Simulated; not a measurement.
# Rb2InNaF6, PBEsol: a self-consistent calculation at fixed positions

Program: an electronic-structure code (development build), plane waves with its own PAW datasets. The cell is a known structure type with other elements put in, then strained and with its atoms displaced. It was generated, and needn't be a real material.

## Input

Lengths are in Å, energies in eV and positions fractional. Keys for the starting density, mixing and convergence are left out.

```yaml
crystal:
  lattice:
    - [0.040972, 4.577191, 4.39227]
    - [4.533651, -0.026066, 4.459308]
    - [4.600254, 4.710832, -0.092669]
  atoms:
    - { symbol: Rb, position: [0.203984, 0.289372, 0.261745] }
    - { symbol: Rb, position: [0.726374, 0.742134, 0.810224] }
    - { symbol: In, position: [0.998121, 0.947479, 0.062849] }
    - { symbol: Na, position: [0.456731, 0.464106, 0.532461] }
    - { symbol: F, position: [0.764836, 0.254979, 0.222693] }
    - { symbol: F, position: [0.216006, 0.742098, 0.250274] }
    - { symbol: F, position: [0.251683, 0.780668, 0.752994] }
    - { symbol: F, position: [0.774826, 0.264771, 0.756269] }
    - { symbol: F, position: [0.180355, 0.233591, 0.762366] }
    - { symbol: F, position: [0.772258, 0.775556, 0.222522] }
kpoints:
  mp_grid: { grid: [4, 4, 4], shift: [0.5, 0.5, 0.5] }
magnetization:
  spin_polarized: false
scf:
  occupations: { method: methfessel_paxton, width: 0.1013 }
  lower_state_search: "off"
hamiltonian:
  pseudopotentials: { kind: paw }
  xc: pbesol
basis:
  ecutwfc: 420
```

## Result

- Free energy: -18246.1546 eV per cell, -1824.6155 eV per atom (its zero depends on the PAW datasets)
- Energy extrapolated to zero smearing: -18246.1546 eV per cell
- Valence electrons: 82
- k-points at the start of the run: 32
- Spin: not polarised

Electrons near each atom are the smooth valence density's integral over a sphere (radii in Å: Rb 1.40, In 1.40, Na 1.40, F 0.96). The spheres may overlap, only waves up to 11 Å⁻¹ are summed, and the values aren't ionic charges.

| Atom | Electrons |
|---|---|
| Rb 1 | 7.44 |
| Rb 2 | 7.43 |
| In 3 | 12.11 |
| Na 4 | 8.24 |
| F 5 | 6.67 |
| F 6 | 6.75 |
| F 7 | 6.65 |
| F 8 | 6.63 |
| F 9 | 6.67 |
| F 10 | 6.79 |

Long-wave Fourier components of the smooth valence density, as its integral over the cell times exp(-iG·r), in electrons:

| h k l | d, Å | Re | Im |
|---|---|---|---|
| 0 0 1 | 5.373 | 7.03 | -2.42 |
| 0 1 0 | 5.271 | 1.97 | 1.42 |
| 1 1 1 | 5.229 | 11.0 | -2.16 |
| 1 0 0 | 5.170 | 10.3 | -1.13 |
| 1 0 1 | 4.654 | 17.3 | -0.33 |
| 0 1 1 | 4.545 | 18.6 | 3.62 |
| 1 1 0 | 4.470 | 17.2 | 1.90 |
| 1 1 2 | 3.290 | 11.4 | -2.90 |
| 0 1 -1 | 3.282 | 9.69 | 8.02 |
| 1 -1 0 | 3.215 | 11.1 | 1.35 |
| 1 0 -1 | 3.195 | 11.0 | 11.1 |
| 1 2 1 | 3.179 | 11.7 | 4.09 |
| 2 1 1 | 3.169 | 14.3 | -0.39 |
| 1 0 2 | 2.837 | -5.31 | -3.42 |

This state isn't known to be the ground state.
